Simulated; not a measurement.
# B2Fe2Ho, PBE: a self-consistent calculation at fixed positions

Program: an electronic-structure code (development build), plane waves with its own PAW datasets. The cell is strained, with displaced atoms. It was generated, and needn't be a real material.

## Input

Lengths are in Å, energies in eV and positions fractional. Keys for the starting density, mixing and convergence are left out.

```yaml
crystal:
  lattice:
    - [0.017407, 3.613869, 0.007316]
    - [3.629466, 0.017407, 0.01178]
    - [1.807697, 1.805863, -4.818494]
  atoms:
    - { symbol: B, position: [0.382714, 0.364922, 0.252944] }
    - { symbol: B, position: [0.623652, 0.644657, 0.752475] }
    - { symbol: Fe, position: [0.732577, 0.26596, 0.51204], spin: 4.0 }
    - { symbol: Fe, position: [0.255171, 0.755808, 0.482786], spin: 4.0 }
    - { symbol: Ho, position: [0.009369, 0.02181, 0.999587], spin: 4.0 }
kpoints:
  mp_grid: { grid: [5, 5, 4], shift: [0.0, 0.0, 0.5] }
magnetization:
  spin_polarized: true
scf:
  occupations: { method: fermi_dirac }
hamiltonian:
  pseudopotentials: { kind: paw }
  xc: pbe
basis:
  ecutwfc: 420
```

## Result

- Free energy: -20593.6206 eV per cell, -4118.7241 eV per atom (its zero depends on the PAW datasets)
- Energy extrapolated to zero smearing: -20593.5364 eV per cell
- Valence electrons: 59
- k-points at the start of the run: 50
- Spin: collinear
- Total spin moment of the cell: about 6.5 μB

Electrons near each atom are the smooth valence density's integral over a sphere (radii in Å: B 1.15, Fe 1.40, Ho 1.40). The spheres may overlap, only waves up to 11 Å⁻¹ are summed, and the values aren't ionic charges. The spin moments are the program's own, from other spheres that don't overlap.

| Atom | Electrons | Spin moment, μB |
|---|---|---|
| B 1 | 2.79 | -0.10 |
| B 2 | 2.75 | -0.10 |
| Fe 3 | 16.10 | 1.44 |
| Fe 4 | 16.10 | 1.44 |
| Ho 5 | 18.93 | 3.71 |

Long-wave Fourier components of the smooth valence density, as its integral over the cell times exp(-iG·r), in electrons:

| h k l | d, Å | Re | Im |
|---|---|---|---|
| 0 0 1 | 4.828 | -10.5 | -0.41 |
| 0 1 0 | 3.405 | 11.6 | -1.89 |
| 0 1 1 | 3.390 | 15.0 | -2.00 |
| 1 0 0 | 3.389 | 10.4 | -0.88 |
| 1 0 1 | 3.380 | 11.8 | -0.77 |
| 1 1 1 | 2.573 | -6.88 | -2.16 |
| 1 -1 0 | 2.549 | -6.50 | -1.25 |
| 0 1 -1 | 2.416 | 11.4 | -1.49 |
| 0 0 2 | 2.414 | 28.8 | 0.76 |
| 1 0 -1 | 2.408 | 15.7 | -0.63 |
| 0 1 2 | 2.400 | 8.09 | -1.40 |
| 1 0 2 | 2.399 | 14.7 | -0.52 |
| 1 1 0 | 2.278 | 29.2 | -2.63 |
| 1 1 2 | 2.264 | 29.0 | -1.97 |

This state isn't known to be the ground state. An open f shell has many self-consistent states, and a run often ends in a higher one.
